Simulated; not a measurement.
# Nb6C6, r2SCAN: a self-consistent calculation at fixed positions

Program: an electronic-structure code (development build), plane waves with its own PAW datasets. The cell is a slab in vacuum. It was generated, and needn't be a real material.

## Input

Lengths are in Å, energies in eV and positions fractional. Keys for the starting density, mixing and convergence are left out.

```yaml
crystal:
  lattice:
    - [3.020074, 0.0, 0.0]
    - [1.563481, -2.776419, 0.0]
    - [0.0, 0.0, 26.004075]
  atoms:
    - { symbol: Nb, position: [0.324545, 0.160417, 0.079568] }
    - { symbol: Nb, position: [0.749847, 0.58075, 0.182647] }
    - { symbol: Nb, position: [0.081072, 0.805551, 0.288372] }
    - { symbol: Nb, position: [0.414916, 0.043913, 0.39165] }
    - { symbol: Nb, position: [0.770661, 0.348034, 0.485608] }
    - { symbol: Nb, position: [0.10808, 0.678121, 0.603476] }
    - { symbol: C, position: [0.518644, 0.54049, 0.031239] }
    - { symbol: C, position: [0.920096, 0.894586, 0.125694] }
    - { symbol: C, position: [0.398783, 0.112024, 0.236103] }
    - { symbol: C, position: [0.773862, 0.482442, 0.339165] }
    - { symbol: C, position: [0.032148, 0.768372, 0.442014] }
    - { symbol: C, position: [0.4626, 0.024134, 0.547515] }
kpoints:
  mp_grid: { grid: [7, 6, 1], shift: [0.0, 0.0, 0.0] }
magnetization:
  spin_polarized: false
scf:
  occupations: { method: fermi_dirac }
  lower_state_search: "off"
hamiltonian:
  pseudopotentials: { kind: paw }
  xc: r2scan
basis:
  ecutwfc: 500
```

## Result

- Free energy: -28890.4140 eV per cell, -2407.5345 eV per atom (its zero depends on the PAW datasets)
- Energy extrapolated to zero smearing: -28890.2997 eV per cell
- Valence electrons: 102
- k-points at the start of the run: 22
- Spin: not polarised

Electrons near each atom are the smooth valence density's integral over a sphere (radii in Å: Nb 1.40, C 1.06). The spheres may overlap, only waves up to 11 Å⁻¹ are summed, and the values aren't ionic charges.

| Atom | Electrons |
|---|---|
| Nb 1 | 11.98 |
| Nb 2 | 11.77 |
| Nb 3 | 11.70 |
| Nb 4 | 11.84 |
| Nb 5 | 11.75 |
| Nb 6 | 11.22 |
| C 7 | 3.56 |
| C 8 | 4.16 |
| C 9 | 4.02 |
| C 10 | 4.05 |
| C 11 | 4.24 |
| C 12 | 3.74 |

Long-wave Fourier components of the smooth valence density, as its integral over the cell times exp(-iG·r), in electrons:

| h k l | d, Å | Re | Im |
|---|---|---|---|
| 0 0 1 | 26.004 | -22.1 | -43.0 |
| 0 0 2 | 13.002 | 9.81 | -13.7 |
| 0 0 3 | 8.668 | -5.15 | -3.99 |
| 0 0 4 | 6.501 | -7.04 | -9.28 |
| 0 0 5 | 5.201 | 2.33 | -7.40 |
| 0 0 6 | 4.334 | -7.90 | 3.82 |
| 0 0 7 | 3.715 | -3.88 | -10.6 |
| 0 0 8 | 3.251 | -1.13 | 3.45 |
| 0 0 9 | 2.889 | -18.1 | 3.61 |
| 0 1 0 | 2.776 | 1.54 | 4.44 |
| 0 1 1 | 2.761 | 1.01 | -6.86 |
| 0 1 -1 | 2.761 | -1.97 | 0.81 |
| 0 1 2 | 2.715 | 2.65 | -4.70 |
| 0 1 -2 | 2.715 | -2.82 | -15.6 |

This state isn't known to be the ground state.
